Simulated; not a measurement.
# Se2CrCu, PBE0: a self-consistent calculation at fixed positions

Program: an electronic-structure code (development build), plane waves with its own PAW datasets. The cell is strained, with displaced atoms. It was generated, and needn't be a real material.

## Input

Lengths are in Å, energies in eV and positions fractional. Keys for the starting density, mixing and convergence are left out.

```yaml
crystal:
  lattice:
    - [3.809536, 0.006187, -0.073296]
    - [-1.89941, 3.228772, -0.029563]
    - [-2.032167, 0.939444, 6.561266]
  atoms:
    - { symbol: Se, position: [0.958927, 0.003634, 0.965131], spin: 0.0 }
    - { symbol: Se, position: [0.105869, 0.908769, 0.370891], spin: 0.0 }
    - { symbol: Cr, position: [0.77632, 0.309737, 0.210537], spin: 3.0 }
    - { symbol: Cu, position: [0.263826, 0.768687, 0.755067], spin: 1.0 }
kpoints:
  mp_grid: { grid: [3, 3, 2], shift: [0, 0, 0] }
magnetization:
  spin_polarized: true
scf:
  occupations: { method: fermi_dirac }
hamiltonian:
  pseudopotentials: { kind: paw }
  xc: pbe0
basis:
  ecutwfc: 420
```

## Result

The hybrid ran on the mesh above. Its free energy and density were then corrected to a 6×6×3 mesh, by adding the change that a PBE run showed between the two meshes.

- Free energy: -20942.6087 eV per cell, -5235.6522 eV per atom (its zero depends on the PAW datasets)
- Valence electrons: 65
- k-points at the start of the run: 10
- Spin: collinear
- Total spin moment of the cell: about 2.9 μB

Electrons near each atom are the smooth valence density's integral over a sphere (radii in Å: Se 1.40, Cr 1.40, Cu 1.40). The spheres may overlap, only waves up to 11 Å⁻¹ are summed, and the values aren't ionic charges. The spin moments are the program's own, from other spheres that don't overlap.

| Atom | Electrons | Spin moment, μB |
|---|---|---|
| Se 1 | 15.18 | -0.22 |
| Se 2 | 15.33 | -0.21 |
| Cr 3 | 13.38 | 3.13 |
| Cu 4 | 18.37 | -0.07 |

Long-wave Fourier components of the smooth valence density, as its integral over the cell times exp(-iG·r), in electrons:

| h k l | d, Å | Re | Im |
|---|---|---|---|
| 0 0 1 | 6.539 | 7.82 | -1.80 |
| 0 0 2 | 3.269 | -14.0 | 12.6 |
| 1 -1 -1 | 3.239 | 15.3 | 16.1 |
| 1 0 0 | 3.210 | 20.2 | -9.44 |
| 0 1 0 | 3.208 | 19.1 | 11.8 |
| 1 0 -1 | 3.165 | -13.6 | 16.4 |
| 1 -1 0 | 3.096 | -9.89 | -9.83 |
| 0 1 1 | 3.031 | -15.2 | -5.21 |
| 0 1 -1 | 2.750 | 21.1 | -6.41 |
| 1 -1 -2 | 2.741 | 22.7 | -5.59 |
| 1 0 1 | 2.662 | 21.3 | 2.10 |
| 1 0 -2 | 2.588 | -1.67 | -2.20 |
| 1 -1 1 | 2.500 | -3.96 | 2.54 |
| 0 1 2 | 2.445 | -0.26 | 6.42 |

This state isn't known to be the ground state.
